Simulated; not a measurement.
# Cd2Ho2, revPBE: a self-consistent calculation at fixed positions

Program: an electronic-structure code (development build), plane waves with its own PAW datasets. The cell is a slab in vacuum. It was generated, and needn't be a real material.

## Input

Lengths are in Å, energies in eV and positions fractional. Keys for the starting density, mixing and convergence are left out.

```yaml
crystal:
  lattice:
    - [3.839274, 0.0, 0.0]
    - [0.006955, 3.735878, 0.0]
    - [0.0, 0.0, 17.786965]
  atoms:
    - { symbol: Cd, position: [0.995822, 0.956698, 0.057215], spin: 0.0 }
    - { symbol: Cd, position: [0.101753, 0.992171, 0.263896], spin: 0.0 }
    - { symbol: Ho, position: [0.53417, 0.545388, 0.15869], spin: 4.0 }
    - { symbol: Ho, position: [0.586118, 0.453605, 0.373429], spin: -4.0 }
kpoints:
  mp_grid: { grid: [5, 5, 1], shift: [0.0, 0.0, 0.0] }
magnetization:
  spin_polarized: true
scf:
  occupations: { method: fermi_dirac }
hamiltonian:
  pseudopotentials: { kind: paw }
  xc: revpbe
basis:
  ecutwfc: 420
```

## Result

- Free energy: -39175.6416 eV per cell, -9793.9104 eV per atom (its zero depends on the PAW datasets)
- Energy extrapolated to zero smearing: -39175.4839 eV per cell
- Valence electrons: 82
- k-points at the start of the run: 13
- Spin: collinear
- Total spin moment of the cell: about 0.1 μB

Electrons near each atom are the smooth valence density's integral over a sphere (radii in Å: Cd 1.40, Ho 1.40). The spheres may overlap, only waves up to 11 Å⁻¹ are summed, and the values aren't ionic charges. The spin moments are the program's own, from other spheres that don't overlap.

| Atom | Electrons | Spin moment, μB |
|---|---|---|
| Cd 1 | 18.69 | 0.00 |
| Cd 2 | 18.81 | 0.00 |
| Ho 3 | 18.87 | 3.44 |
| Ho 4 | 18.80 | -3.35 |

Long-wave Fourier components of the smooth valence density, as its integral over the cell times exp(-iG·r), in electrons:

| h k l | d, Å | Re | Im |
|---|---|---|---|
| 0 0 1 | 17.787 | 13.5 | -58.7 |
| 0 0 2 | 8.893 | -13.0 | -7.47 |
| 0 0 3 | 5.929 | 8.37 | -13.7 |
| 0 0 4 | 4.447 | -10.1 | -10.2 |
| 1 0 0 | 3.839 | -0.59 | 2.42 |
| 1 0 1 | 3.753 | 13.6 | 1.85 |
| 1 0 -1 | 3.753 | 14.7 | -6.89 |
| 0 1 0 | 3.736 | 0.63 | 4.82 |
| 0 1 1 | 3.656 | 17.1 | 11.5 |
| 0 1 -1 | 3.656 | 11.7 | 6.71 |
| 0 0 5 | 3.557 | 4.46 | -2.38 |
| 1 0 2 | 3.525 | 2.74 | 0.38 |
| 1 0 -2 | 3.525 | 8.61 | 14.7 |
| 0 1 2 | 3.444 | 12.8 | -7.26 |

This state isn't known to be the ground state. An open f shell has many self-consistent states, and a run often ends in a higher one.
